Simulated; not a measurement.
# AlLa, BLYP: a self-consistent calculation at fixed positions

Program: an electronic-structure code (development build), plane waves with its own PAW datasets. The cell is a known structure type with other elements put in, at an estimated volume. It was generated, and needn't be a real material.

## Input

Lengths are in Å, energies in eV and positions fractional. Keys for the starting density, mixing and convergence are left out.

```yaml
crystal:
  lattice:
    - [3.958234, 0.0, 0.0]
    - [0.0, 3.958234, 0.0]
    - [0.0, 0.0, 3.958234]
  atoms:
    - { symbol: Al, position: [0.5, 0.5, 0.5] }
    - { symbol: La, position: [0.0, 0.0, 0.0] }
kpoints:
  mp_grid: { grid: [5, 5, 5], shift: [0.0, 0.0, 0.0] }
magnetization:
  spin_polarized: false
scf:
  occupations: { method: fermi_dirac, width: 0.0329 }
  lower_state_search: "off"
hamiltonian:
  pseudopotentials: { kind: paw }
  xc: blyp
basis:
  ecutwfc: 420
```

## Result

- Free energy: -6810.2472 eV per cell, -3405.1236 eV per atom (its zero depends on the PAW datasets)
- Energy extrapolated to zero smearing: -6810.2433 eV per cell
- Valence electrons: 14
- k-points at the start of the run: 10
- Spin: not polarised

Electrons near each atom are the smooth valence density's integral over a sphere (radii in Å: Al 1.40, La 1.40). The spheres may overlap, only waves up to 11 Å⁻¹ are summed, and the values aren't ionic charges.

| Atom | Electrons |
|---|---|
| Al 1 | 1.88 |
| La 2 | 8.19 |

Long-wave Fourier components of the smooth valence density, as the integral over the cell of the density times exp(-iG·r), in electrons:

| h k l | d, Å | Re | Im |
|---|---|---|---|
| 0 0 1 | 3.958 | 4.61 | 0.00 |
| 0 1 0 | 3.958 | 4.61 | 0.00 |
| 1 0 0 | 3.958 | 4.61 | 0.00 |
| 0 1 1 | 2.799 | 3.83 | 0.00 |
| 0 1 -1 | 2.799 | 3.83 | 0.00 |
| 1 0 1 | 2.799 | 3.83 | 0.00 |
| 1 0 -1 | 2.799 | 3.83 | 0.00 |
| 1 1 0 | 2.799 | 3.83 | 0.00 |
| 1 -1 0 | 2.799 | 3.83 | 0.00 |
| 1 1 1 | 2.285 | 2.37 | 0.00 |
| 1 1 -1 | 2.285 | 2.37 | 0.00 |
| 1 -1 1 | 2.285 | 2.37 | 0.00 |
| 1 -1 -1 | 2.285 | 2.37 | 0.00 |
| 0 0 2 | 1.979 | 1.31 | 0.00 |

This state isn't known to be the ground state.
